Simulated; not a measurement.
# AuPdB2Zr, r2SCAN with spin-orbit coupling: a self-consistent calculation at fixed positions

Program: an electronic-structure code (development build), plane waves with its own PAW datasets. The cell is a crystal's, with a point defect. It was generated, and needn't be a real material.

## Input

Lengths are in Å, energies in eV and positions fractional. Keys for the starting density, mixing and convergence are left out.

```yaml
crystal:
  lattice:
    - [-0.009131, 3.604363, -0.016238]
    - [3.635892, -0.009131, -0.017399]
    - [1.833992, 1.816852, -4.283842]
  atoms:
    - { symbol: Au, position: [0.751652, 0.296293, 0.520523] }
    - { symbol: Pd, position: [0.220527, 0.717447, 0.501503] }
    - { symbol: B, position: [0.378851, 0.38809, 0.244286] }
    - { symbol: B, position: [0.615568, 0.644662, 0.745625] }
    - { symbol: Zr, position: [0.96627, 0.962179, 0.06029] }
kpoints:
  mp_grid: { grid: [5, 5, 4], shift: [0.0, 0.0, 0.0] }
magnetization:
  noncollinear: true
  spin_orbit: true
scf:
  occupations: { method: fermi_dirac }
hamiltonian:
  pseudopotentials: { kind: paw_fr }
  xc: r2scan
basis:
  ecutwfc: 500
```

## Result

- Free energy: -24616.4643 eV per cell, -4923.2929 eV per atom (its zero depends on the PAW datasets)
- Energy extrapolated to zero smearing: -24616.4296 eV per cell
- Valence electrons: 55
- k-points at the start of the run: 51
- Spin: spinor wavefunctions, with every site's spin moment under 0.01 μB

Electrons near each atom are the smooth valence density's integral over a sphere (radii in Å: Au 1.40, Pd 1.40, B 1.15, Zr 1.40). The spheres may overlap, only waves up to 11 Å⁻¹ are summed, and the values aren't ionic charges.

| Atom | Electrons |
|---|---|
| Au 1 | 19.17 |
| Pd 2 | 18.69 |
| B 3 | 3.24 |
| B 4 | 3.39 |
| Zr 5 | 10.35 |

Long-wave Fourier components of the smooth valence density, as its integral over the cell times exp(-iG·r), in electrons:

| h k l | d, Å | Re | Im |
|---|---|---|---|
| 0 0 1 | 4.267 | -21.2 | -1.04 |
| 0 1 1 | 3.357 | 12.0 | -1.52 |
| 0 1 0 | 3.333 | -2.01 | 1.97 |
| 1 0 1 | 3.331 | 0.36 | -1.41 |
| 1 0 0 | 3.309 | 6.52 | 1.68 |
| 1 -1 0 | 2.566 | -12.9 | -2.46 |
| 1 1 1 | 2.553 | -11.6 | 0.61 |
| 0 1 2 | 2.251 | -1.61 | -0.63 |
| 1 0 2 | 2.243 | 8.06 | -2.39 |
| 0 1 -1 | 2.230 | 7.31 | 1.85 |
| 1 0 -1 | 2.223 | 3.46 | 2.31 |
| 1 1 2 | 2.204 | 18.4 | -2.40 |
| 1 -1 -1 | 2.200 | 19.6 | 4.50 |
| 1 -1 1 | 2.199 | 19.8 | -0.47 |

This state isn't known to be the ground state.
